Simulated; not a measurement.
# PrHg2, PBE: a self-consistent calculation at fixed positions

Program: an electronic-structure code (development build), plane waves with its own PAW datasets. The cell is a known structure type with other elements put in, at an estimated volume. It was generated, and needn't be a real material.

## Input

Lengths are in Å, energies in eV and positions fractional. Keys for the starting density, mixing and convergence are left out.

```yaml
crystal:
  lattice:
    - [0.0, 3.375555, 3.375555]
    - [3.375555, 0.0, 3.375555]
    - [3.375555, 3.375555, 0.0]
  atoms:
    - { symbol: Pr, position: [0.0, 0.0, 0.0] }
    - { symbol: Hg, position: [0.25, 0.25, 0.25] }
    - { symbol: Hg, position: [0.75, 0.75, 0.75] }
kpoints:
  mp_grid: { grid: [5, 5, 5], shift: [0.0, 0.0, 0.0] }
magnetization:
  spin_polarized: false
scf:
  occupations: { method: fermi_dirac }
  lower_state_search: "off"
hamiltonian:
  pseudopotentials: { kind: paw }
  xc: pbe
basis:
  ecutwfc: 420
```

## Result

- Free energy: -34560.7120 eV per cell, -11520.2373 eV per atom (its zero depends on the PAW datasets)
- Energy extrapolated to zero smearing: -34560.4851 eV per cell
- Valence electrons: 53
- k-points at the start of the run: 10
- Spin: not polarised

Electrons near each atom are the smooth valence density's integral over a sphere (radii in Å: Pr 1.40, Hg 1.40). The spheres may overlap, only waves up to 11 Å⁻¹ are summed, and the values aren't ionic charges.

| Atom | Electrons |
|---|---|
| Pr 1 | 10.62 |
| Hg 2 | 18.75 |
| Hg 3 | 18.75 |

Long-wave Fourier components of the smooth valence density, as its integral over the cell times exp(-iG·r), in electrons:

| h k l | d, Å | Re | Im |
|---|---|---|---|
| 0 0 1 | 3.898 | 7.54 | 0.00 |
| 0 1 0 | 3.898 | 7.54 | 0.00 |
| 1 0 0 | 3.898 | 7.54 | 0.00 |
| 1 1 1 | 3.898 | 7.54 | 0.00 |
| 0 1 1 | 3.376 | -20.8 | 0.00 |
| 1 0 1 | 3.376 | -20.8 | 0.00 |
| 1 1 0 | 3.376 | -20.8 | 0.00 |
| 0 1 -1 | 2.387 | 23.6 | 0.00 |
| 1 0 -1 | 2.387 | 23.6 | 0.00 |
| 1 1 2 | 2.387 | 23.6 | 0.00 |
| 1 2 1 | 2.387 | 23.6 | 0.00 |
| 1 -1 0 | 2.387 | 23.6 | 0.00 |
| 2 1 1 | 2.387 | 23.6 | 0.00 |
| 0 1 2 | 2.035 | 2.50 | 0.00 |

This state isn't known to be the ground state.
